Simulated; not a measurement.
# Be2Ho, PBEsol with spin-orbit coupling: a self-consistent calculation at fixed positions

Program: an electronic-structure code (development build), plane waves with its own PAW datasets. The cell is a known structure type with other elements put in, at an estimated volume. It was generated, and needn't be a real material.

## Input

Lengths are in Å, energies in eV and positions fractional. Keys for the starting density, mixing and convergence are left out.

```yaml
crystal:
  lattice:
    - [0.0, 2.72855102, 2.72855102]
    - [2.72855102, 0.0, 2.72855102]
    - [2.72855102, 2.72855102, 0.0]
  atoms:
    - { symbol: Be, position: [0.25, 0.25, 0.25] }
    - { symbol: Be, position: [0.75, 0.75, 0.75] }
    - { symbol: Ho, position: [0.0, 0.0, 0.0], spin: 4, spin_axis: [-0.65355, -0.07315, 0.75334] }
kpoints:
  mp_grid: { grid: [6, 6, 6], shift: [0.0, 0.0, 0.0] }
magnetization:
  noncollinear: true
  spin_orbit: true
scf:
  occupations: { method: gaussian, width: 0.1197 }
hamiltonian:
  pseudopotentials: { kind: paw_fr }
  xc: pbesol
basis:
  ecutwfc: 420
```

## Result

- Free energy: -11396.9979 eV per cell, -3798.9993 eV per atom (its zero depends on the PAW datasets)
- Energy extrapolated to zero smearing: -11396.9802 eV per cell
- Valence electrons: 25
- k-points at the start of the run: 112
- Spin: spinor wavefunctions
- Total spin moment of the cell: about (-1.2, -1.5, 3.1) μB

Electrons near each atom are the smooth valence density's integral over a sphere (radii in Å: Be 1.31, Ho 1.40). The spheres may overlap, only waves up to 11 Å⁻¹ are summed, and the values aren't ionic charges. The spin moments are the program's own, under a smooth weight round each atom that overlaps its neighbours', so an atom can show some of a neighbour's spin and they needn't add up to the total.

| Atom | Electrons | Spin moment (x, y, z), μB |
|---|---|---|
| Be 1 | 2.21 | -0.03, -0.03, 0.07 |
| Be 2 | 2.21 | -0.03, -0.03, 0.07 |
| Ho 3 | 19.54 | -1.16, -1.48, 2.95 |

Long-wave Fourier components of the smooth valence density, as its integral over the cell times exp(-iG·r), in electrons:

| h k l | d, Å | Re | Im |
|---|---|---|---|
| 0 1 0 | 3.151 | 13.9 | 0.00 |
| 1 0 0 | 3.151 | 13.9 | 0.00 |
| 1 1 1 | 3.151 | 13.9 | 0.00 |
| 0 0 1 | 3.151 | 13.9 | 0.00 |
| 0 1 1 | 2.729 | 11.7 | 0.00 |
| 1 0 1 | 2.729 | 11.7 | 0.00 |
| 1 1 0 | 2.729 | 11.7 | 0.00 |
| 1 -1 0 | 1.929 | 8.86 | 0.00 |
| 0 1 -1 | 1.929 | 8.87 | 0.00 |
| 1 0 -1 | 1.929 | 8.87 | 0.00 |
| 1 1 2 | 1.929 | 8.86 | 0.00 |
| 1 2 1 | 1.929 | 8.87 | 0.00 |
| 2 1 1 | 1.929 | 8.86 | 0.00 |
| 0 2 1 | 1.645 | 6.94 | 0.00 |

A later search on this cell and these settings reached a state 1.4 meV per atom lower, so the state above isn't the ground state. An open f shell has many self-consistent states, and a run often ends in a higher one.
